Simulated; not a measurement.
# O6KClAs4, r2SCAN: a self-consistent calculation at fixed positions

Program: an electronic-structure code (development build), plane waves with its own PAW datasets. The cell is strained, with displaced atoms. It was generated, and needn't be a real material.

## Input

Lengths are in Å, energies in eV and positions fractional. Keys for the starting density, mixing and convergence are left out.

```yaml
crystal:
  lattice:
    - [5.415881, -0.067952, 0.00545]
    - [-2.766788, 4.680018, -0.015874]
    - [0.009215, -0.025671, 9.127247]
  atoms:
    - { symbol: O, position: [0.525417, 0.057459, 0.323376] }
    - { symbol: O, position: [0.4564, 0.462956, 0.309461] }
    - { symbol: O, position: [0.001837, 0.498235, 0.313203] }
    - { symbol: O, position: [0.012647, 0.468764, 0.686848] }
    - { symbol: O, position: [0.501147, 0.503701, 0.692376] }
    - { symbol: O, position: [0.522512, 0.020622, 0.691855] }
    - { symbol: K, position: [0.987158, 0.005794, 0.515183] }
    - { symbol: Cl, position: [0.970419, 0.983788, 0.989853] }
    - { symbol: As, position: [0.322208, 0.676427, 0.219829] }
    - { symbol: As, position: [0.70038, 0.330196, 0.19271] }
    - { symbol: As, position: [0.367787, 0.656788, 0.788667] }
    - { symbol: As, position: [0.679312, 0.346724, 0.783765] }
kpoints:
  mp_grid: { grid: [4, 4, 2], shift: [0.5, 0.0, 0.0] }
magnetization:
  spin_polarized: false
scf:
  occupations: { method: cold, width: 0.2166 }
  lower_state_search: "off"
hamiltonian:
  pseudopotentials: { kind: paw }
  xc: r2scan
basis:
  ecutwfc: 500
```

## Result

- Free energy: -25495.1512 eV per cell, -2124.5959 eV per atom (its zero depends on the PAW datasets)
- Energy extrapolated to zero smearing: -25495.1512 eV per cell
- Valence electrons: 112
- k-points at the start of the run: 16
- Spin: not polarised

Electrons near each atom are the smooth valence density's integral over a sphere (radii in Å: O 0.95, K 1.40, Cl 1.28, As 1.40). The spheres may overlap, only waves up to 11 Å⁻¹ are summed, and the values aren't ionic charges.

| Atom | Electrons |
|---|---|
| O 1 | 5.73 |
| O 2 | 5.64 |
| O 3 | 5.88 |
| O 4 | 5.77 |
| O 5 | 5.99 |
| O 6 | 5.81 |
| K 7 | 7.78 |
| Cl 8 | 6.15 |
| As 9 | 14.86 |
| As 10 | 14.78 |
| As 11 | 15.25 |
| As 12 | 15.27 |

Long-wave Fourier components of the smooth valence density, as its integral over the cell times exp(-iG·r), in electrons:

| h k l | d, Å | Re | Im |
|---|---|---|---|
| 0 0 1 | 9.127 | -0.97 | 1.84 |
| 1 -1 0 | 4.730 | -23.2 | 4.19 |
| 0 1 0 | 4.645 | -23.7 | -4.15 |
| 1 0 0 | 4.628 | -21.0 | 3.85 |
| 0 0 2 | 4.564 | -52.3 | -1.51 |
| 1 -1 1 | 4.207 | -5.22 | 5.53 |
| 1 -1 -1 | 4.192 | -1.02 | -7.99 |
| 0 1 -1 | 4.149 | -2.99 | 2.47 |
| 0 1 1 | 4.130 | -4.44 | 0.36 |
| 1 0 -1 | 4.129 | 0.08 | 6.06 |
| 1 0 1 | 4.125 | -5.82 | -1.02 |
| 1 -1 2 | 3.292 | 31.9 | 0.36 |
| 1 -1 -2 | 3.277 | 34.2 | -5.10 |
| 0 1 -2 | 3.264 | 36.8 | 1.75 |

This state isn't known to be the ground state.
